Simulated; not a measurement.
# Nd2Fe2Si4, PBE: a self-consistent calculation at fixed positions

Program: an electronic-structure code (development build), plane waves with its own PAW datasets. The cell matches entry 1008444 of the Crystallography Open Database, at 0.985 times its volume per atom.

## Input

Lengths are in Å, energies in eV and positions fractional. Keys for the starting density, mixing and convergence are left out.

```yaml
crystal:
  lattice:
    - [2.02598285, 8.4064357, 0.0]
    - [2.02598285, -8.4064357, 0.0]
    - [0.0, 0.0, -3.97633961]
  atoms:
    - { symbol: Nd, position: [0.1043, 0.8957, 0.75] }
    - { symbol: Nd, position: [0.8957, 0.1043, 0.25] }
    - { symbol: Fe, position: [0.7502, 0.2498, 0.75] }
    - { symbol: Fe, position: [0.2498, 0.7502, 0.25] }
    - { symbol: Si, position: [0.464, 0.536, 0.75] }
    - { symbol: Si, position: [0.536, 0.464, 0.25] }
    - { symbol: Si, position: [0.319, 0.681, 0.75] }
    - { symbol: Si, position: [0.681, 0.319, 0.25] }
kpoints:
  mp_grid: { grid: [5, 5, 5], shift: [0.0, 0.0, 0.0] }
magnetization:
  spin_polarized: true
scf:
  occupations: { method: fermi_dirac }
hamiltonian:
  pseudopotentials: { kind: paw }
  xc: pbe
basis:
  ecutwfc: 420
```

## Result

- Free energy: -26171.2778 eV per cell, -3271.4097 eV per atom (its zero depends on the PAW datasets)
- Energy extrapolated to zero smearing: -26171.0976 eV per cell
- Valence electrons: 76
- k-points at the start of the run: 27
- Spin: collinear
- Total spin moment of the cell: about 5.3 μB

Electrons near each atom are the smooth valence density's integral over a sphere (radii in Å: Nd 1.40, Fe 1.40, Si 1.40). The spheres may overlap, only waves up to 11 Å⁻¹ are summed, and the values aren't ionic charges. The spin moments are the program's own, from other spheres that don't overlap.

| Atom | Electrons | Spin moment, μB |
|---|---|---|
| Nd 1 | 11.63 | 3.13 |
| Nd 2 | 11.63 | 3.13 |
| Fe 3 | 16.05 | -0.63 |
| Fe 4 | 16.05 | -0.63 |
| Si 5 | 3.64 | -0.01 |
| Si 6 | 3.64 | -0.01 |
| Si 7 | 3.84 | 0.02 |
| Si 8 | 3.84 | 0.02 |

Long-wave Fourier components of the smooth valence density, as its integral over the cell times exp(-iG·r), in electrons:

| h k l | d, Å | Re | Im |
|---|---|---|---|
| 1 -1 0 | 8.406 | -22.4 | 0.00 |
| 2 -2 0 | 4.203 | 12.8 | 0.00 |
| 0 1 0 | 3.939 | 8.54 | 0.00 |
| 1 0 0 | 3.939 | 8.54 | 0.00 |
| 1 -1 1 | 3.595 | 11.4 | 0.00 |
| 1 -1 -1 | 3.595 | -11.4 | 0.00 |
| 1 -2 0 | 3.284 | -5.16 | 0.00 |
| 2 -1 0 | 3.284 | -5.16 | 0.00 |
| 2 -2 1 | 2.889 | 6.66 | 0.00 |
| 2 -2 -1 | 2.889 | -6.66 | 0.00 |
| 3 -3 0 | 2.802 | -28.4 | 0.00 |
| 0 1 1 | 2.799 | 12.8 | 0.00 |
| 0 1 -1 | 2.799 | -12.8 | 0.00 |
| 1 0 1 | 2.799 | -12.8 | 0.00 |

This state isn't known to be the ground state. An open f shell has many self-consistent states, and a run often ends in a higher one.
